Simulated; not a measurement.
# Re2, HSE06 with spin-orbit coupling: a self-consistent calculation at fixed positions

Program: an electronic-structure code (development build), plane waves with its own PAW datasets. The cell is strained, with displaced atoms. It was generated, and needn't be a real material.

## Input

Lengths are in Å, energies in eV and positions fractional. Keys for the starting density, mixing and convergence are left out.

```yaml
crystal:
  lattice:
    - [2.632522, 0.014513, -0.014682]
    - [-1.303692, 2.248892, -0.01383]
    - [-0.023476, -0.03909, 4.287385]
  atoms:
    - { symbol: Re, position: [0.352529, 0.669775, 0.239145] }
    - { symbol: Re, position: [0.675224, 0.340251, 0.751011] }
kpoints:
  mp_grid: { grid: [5, 5, 3], shift: [0, 0, 0] }
magnetization:
  noncollinear: true
  spin_orbit: true
scf:
  occupations: { method: fermi_dirac }
hamiltonian:
  pseudopotentials: { kind: paw_fr }
  xc: hse06
basis:
  ecutwfc: 420
```

## Result

The hybrid ran on the mesh above. Its free energy and density were then corrected to a 8×8×4 mesh, by adding the change that a PBE run showed between the two meshes.

- Free energy: -21752.2765 eV per cell, -10876.1382 eV per atom (its zero depends on the PAW datasets)
- Valence electrons: 30
- k-points at the start of the run: 38
- Spin: spinor wavefunctions, with every site's spin moment under 0.01 μB

Electrons near each atom are the smooth valence density's integral over a sphere (radii in Å: Re 1.40). The spheres may overlap, only waves up to 11 Å⁻¹ are summed, and the values aren't ionic charges.

| Atom | Electrons |
|---|---|
| Re 1 | 14.58 |
| Re 2 | 14.58 |

Long-wave Fourier components of the smooth valence density, as its integral over the cell times exp(-iG·r), in electrons:

| h k l | d, Å | Re | Im |
|---|---|---|---|
| 0 0 1 | 4.287 | 0.84 | 0.03 |
| 1 0 0 | 2.284 | -6.03 | 0.53 |
| 1 -1 0 | 2.263 | -5.16 | 0.29 |
| 0 1 0 | 2.256 | -5.70 | 0.18 |
| 0 0 2 | 2.143 | -10.2 | -0.63 |
| 1 0 -1 | 2.032 | 7.64 | -0.91 |
| 0 1 -1 | 2.012 | -8.01 | 0.50 |
| 1 -1 -1 | 2.001 | -8.13 | 0.71 |
| 1 -1 1 | 2.001 | 7.82 | -0.19 |
| 1 0 1 | 2.001 | -7.82 | 0.44 |
| 0 1 1 | 1.981 | 7.40 | 0.00 |
| 1 0 -2 | 1.578 | 3.03 | -0.46 |
| 0 1 -2 | 1.568 | 2.27 | -0.21 |
| 1 -1 -2 | 1.556 | 1.97 | -0.23 |

This state isn't known to be the ground state.
